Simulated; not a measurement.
# In4Tb2, PBE: a self-consistent calculation at fixed positions

Program: an electronic-structure code (development build), plane waves with its own PAW datasets. The cell is a known structure type with other elements put in, at an estimated volume. It was generated, and needn't be a real material.

## Input

Lengths are in Å, energies in eV and positions fractional. Keys for the starting density, mixing and convergence are left out.

```yaml
crystal:
  lattice:
    - [4.51357149, 0.0, 0.0]
    - [-4.5135725, 7.8177434, 0.0]
    - [0.0, 0.0, 4.33540469]
  atoms:
    - { symbol: In, position: [0.3333, 0.33335, 0.5] }
    - { symbol: In, position: [0.3333, 0.83335, 0.5] }
    - { symbol: In, position: [0.6666, 0.16665, 0.5] }
    - { symbol: In, position: [0.6666, 0.66665, 0.5] }
    - { symbol: Tb, position: [0.0, 0.0, 0.0], spin: 6.0 }
    - { symbol: Tb, position: [0.0, 0.5, 0.0], spin: -6.0 }
kpoints:
  mp_grid: { grid: [5, 3, 4], shift: [0.5, 0.5, 0.5] }
magnetization:
  spin_polarized: true
scf:
  occupations: { method: fermi_dirac }
hamiltonian:
  pseudopotentials: { kind: paw }
  xc: pbe
basis:
  ecutwfc: 420
```

## Result

- Free energy: -42280.3330 eV per cell, -7046.7222 eV per atom (its zero depends on the PAW datasets)
- Energy extrapolated to zero smearing: -42280.1006 eV per cell
- Valence electrons: 90
- k-points at the start of the run: 16
- Spin: collinear
- Total spin moment of the cell: about 0.0 μB

Electrons near each atom are the smooth valence density's integral over a sphere (radii in Å: In 1.40, Tb 1.40). The spheres may overlap, only waves up to 11 Å⁻¹ are summed, and the values aren't ionic charges. The spin moments are the program's own, from other spheres that don't overlap.

| Atom | Electrons | Spin moment, μB |
|---|---|---|
| In 1 | 11.77 | 0.00 |
| In 2 | 11.77 | 0.00 |
| In 3 | 11.77 | 0.00 |
| In 4 | 11.77 | 0.00 |
| Tb 5 | 16.68 | 5.82 |
| Tb 6 | 16.68 | -5.82 |

Long-wave Fourier components of the smooth valence density, as its integral over the cell times exp(-iG·r), in electrons:

| h k l | d, Å | Re | Im |
|---|---|---|---|
| 0 0 1 | 4.335 | -10.1 | 0.00 |
| 0 2 0 | 3.909 | 8.81 | 0.00 |
| 1 0 0 | 3.909 | 8.81 | -0.01 |
| 1 -2 0 | 3.909 | 8.81 | -0.01 |
| 0 2 1 | 2.903 | 37.0 | 0.00 |
| 0 2 -1 | 2.903 | 37.0 | 0.00 |
| 1 0 1 | 2.903 | 37.1 | 0.00 |
| 1 0 -1 | 2.903 | 37.1 | 0.00 |
| 1 -2 1 | 2.903 | 37.1 | 0.00 |
| 1 -2 -1 | 2.903 | 37.1 | 0.00 |
| 1 2 0 | 2.257 | 39.9 | 0.01 |
| 1 -4 0 | 2.257 | 39.9 | 0.01 |
| 2 -2 0 | 2.257 | 39.9 | 0.01 |
| 0 0 2 | 2.168 | 38.1 | 0.00 |

This state isn't known to be the ground state. An open f shell has many self-consistent states, and a run often ends in a higher one.
